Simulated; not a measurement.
# HgI3, HSE06: a self-consistent calculation at fixed positions

Program: an electronic-structure code (development build), plane waves with its own PAW datasets. The cell is a known structure type with other elements put in, at an estimated volume. It was generated, and needn't be a real material.

## Input

Lengths are in Å, energies in eV and positions fractional. Keys for the starting density, mixing and convergence are left out.

```yaml
crystal:
  lattice:
    - [5.289701, 0.0, 0.0]
    - [0.0, 5.289701, 0.0]
    - [0.0, 0.0, 5.289701]
  atoms:
    - { symbol: Hg, position: [0.0, 0.0, 0.0] }
    - { symbol: I, position: [0.0, 0.5, 0.5] }
    - { symbol: I, position: [0.5, 0.0, 0.5] }
    - { symbol: I, position: [0.5, 0.5, 0.0] }
kpoints:
  mp_grid: { grid: [2, 2, 2], shift: [0, 0, 0] }
magnetization:
  spin_polarized: false
scf:
  occupations: { method: cold, width: 0.078 }
hamiltonian:
  pseudopotentials: { kind: paw }
  xc: hse06
basis:
  ecutwfc: 420
```

## Result

The hybrid ran on the mesh above. Its free energy and density were then corrected to a 4×4×4 mesh, by adding the change that a PBE run showed between the two meshes.

- Free energy: -36367.0098 eV per cell, -9091.7524 eV per atom (its zero depends on the PAW datasets)
- Valence electrons: 71
- k-points at the start of the run: 4
- Spin: not polarised

Electrons near each atom are the smooth valence density's integral over a sphere (radii in Å: Hg 1.40, I 1.40). The spheres may overlap, only waves up to 11 Å⁻¹ are summed, and the values aren't ionic charges.

| Atom | Electrons |
|---|---|
| Hg 1 | 18.34 |
| I 2 | 14.89 |
| I 3 | 14.89 |
| I 4 | 14.89 |

Long-wave Fourier components of the smooth valence density, as its integral over the cell times exp(-iG·r), in electrons:

| h k l | d, Å | Re | Im |
|---|---|---|---|
| 0 0 1 | 5.290 | 2.85 | 0.00 |
| 0 1 0 | 5.290 | 2.85 | 0.00 |
| 1 0 0 | 5.290 | 2.85 | 0.00 |
| 0 1 1 | 3.740 | 2.70 | 0.00 |
| 0 1 -1 | 3.740 | 2.70 | 0.00 |
| 1 0 1 | 3.740 | 2.70 | 0.00 |
| 1 0 -1 | 3.740 | 2.70 | 0.00 |
| 1 1 0 | 3.740 | 2.70 | 0.00 |
| 1 -1 0 | 3.740 | 2.70 | 0.00 |
| 1 1 1 | 3.054 | 43.3 | 0.00 |
| 1 1 -1 | 3.054 | 43.3 | 0.00 |
| 1 -1 1 | 3.054 | 43.3 | 0.00 |
| 1 -1 -1 | 3.054 | 43.3 | 0.00 |
| 0 0 2 | 2.645 | 38.0 | 0.00 |

This state isn't known to be the ground state.
